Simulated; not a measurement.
# Cu4Sc4O8, PBE: a self-consistent calculation at fixed positions

Program: an electronic-structure code (development build), plane waves with its own PAW datasets. The cell is strained, with displaced atoms. It was generated, and needn't be a real material.

## Input

Lengths are in Å, energies in eV and positions fractional. Keys for the starting density, mixing and convergence are left out.

```yaml
crystal:
  lattice:
    - [5.005807, 2.620533, -0.001722]
    - [-1.810654, 2.866574, 0.060765]
    - [3.297569, 0.061606, 11.820894]
  atoms:
    - { symbol: Cu, position: [0.036513, 0.6482, 0.2547] }
    - { symbol: Cu, position: [0.545646, 0.145112, 0.250048] }
    - { symbol: Cu, position: [0.451017, 0.858763, 0.748141] }
    - { symbol: Cu, position: [0.958964, 0.352054, 0.749958] }
    - { symbol: Sc, position: [0.261685, 0.736183, 0.493373] }
    - { symbol: Sc, position: [0.730426, 0.253388, 0.502969] }
    - { symbol: Sc, position: [0.985052, 0.007786, 0.006668] }
    - { symbol: Sc, position: [0.488853, 0.482586, 0.991888] }
    - { symbol: O, position: [0.108431, 0.526025, 0.091128] }
    - { symbol: O, position: [0.610181, 0.051272, 0.092577] }
    - { symbol: O, position: [0.038253, 0.307487, 0.5865] }
    - { symbol: O, position: [0.5385, 0.798429, 0.586356] }
    - { symbol: O, position: [0.498525, 0.214294, 0.407956] }
    - { symbol: O, position: [0.966213, 0.694388, 0.408622] }
    - { symbol: O, position: [0.356654, 0.975276, 0.913646] }
    - { symbol: O, position: [0.881072, 0.453324, 0.916412] }
kpoints:
  mp_grid: { grid: [4, 5, 2], shift: [0.5, 0.0, 0.0] }
magnetization:
  spin_polarized: false
scf:
  occupations: { method: fermi_dirac }
  lower_state_search: "off"
hamiltonian:
  pseudopotentials: { kind: paw }
  xc: pbe
basis:
  ecutwfc: 420
```

## Result

- Free energy: -39599.9013 eV per cell, -2474.9938 eV per atom (its zero depends on the PAW datasets)
- Energy extrapolated to zero smearing: -39599.9013 eV per cell
- Valence electrons: 168
- k-points at the start of the run: 20
- Spin: not polarised

Electrons near each atom are the smooth valence density's integral over a sphere (radii in Å: Cu 1.40, Sc 1.40, O 0.95). The spheres may overlap, only waves up to 11 Å⁻¹ are summed, and the values aren't ionic charges.

| Atom | Electrons |
|---|---|
| Cu 1 | 18.74 |
| Cu 2 | 18.74 |
| Cu 3 | 18.51 |
| Cu 4 | 18.48 |
| Sc 5 | 9.70 |
| Sc 6 | 9.99 |
| Sc 7 | 9.83 |
| Sc 8 | 9.69 |
| O 9 | 5.68 |
| O 10 | 5.68 |
| O 11 | 5.67 |
| O 12 | 5.73 |
| O 13 | 5.74 |
| O 14 | 5.70 |
| O 15 | 5.71 |
| O 16 | 5.68 |

Long-wave Fourier components of the smooth valence density, as its integral over the cell times exp(-iG·r), in electrons:

| h k l | d, Å | Re | Im |
|---|---|---|---|
| 0 0 1 | 11.846 | -0.73 | -0.94 |
| 0 0 2 | 5.923 | -13.8 | 1.06 |
| 1 0 1 | 5.481 | 4.47 | -1.43 |
| 1 0 0 | 5.477 | -0.61 | 0.93 |
| 1 0 2 | 4.589 | -0.74 | 0.49 |
| 1 0 -1 | 4.582 | -0.30 | -0.60 |
| 0 0 3 | 3.949 | 2.18 | -0.13 |
| 1 0 3 | 3.629 | 1.29 | -1.47 |
| 1 0 -2 | 3.623 | -2.09 | 0.07 |
| 0 1 0 | 3.361 | -0.84 | -2.83 |
| 0 1 -1 | 3.327 | 0.80 | -2.72 |
| 0 1 1 | 3.147 | 2.21 | -2.53 |
| 0 1 -2 | 3.066 | -0.91 | 0.46 |
| 1 -1 1 | 3.006 | -25.4 | 0.06 |

This state isn't known to be the ground state.
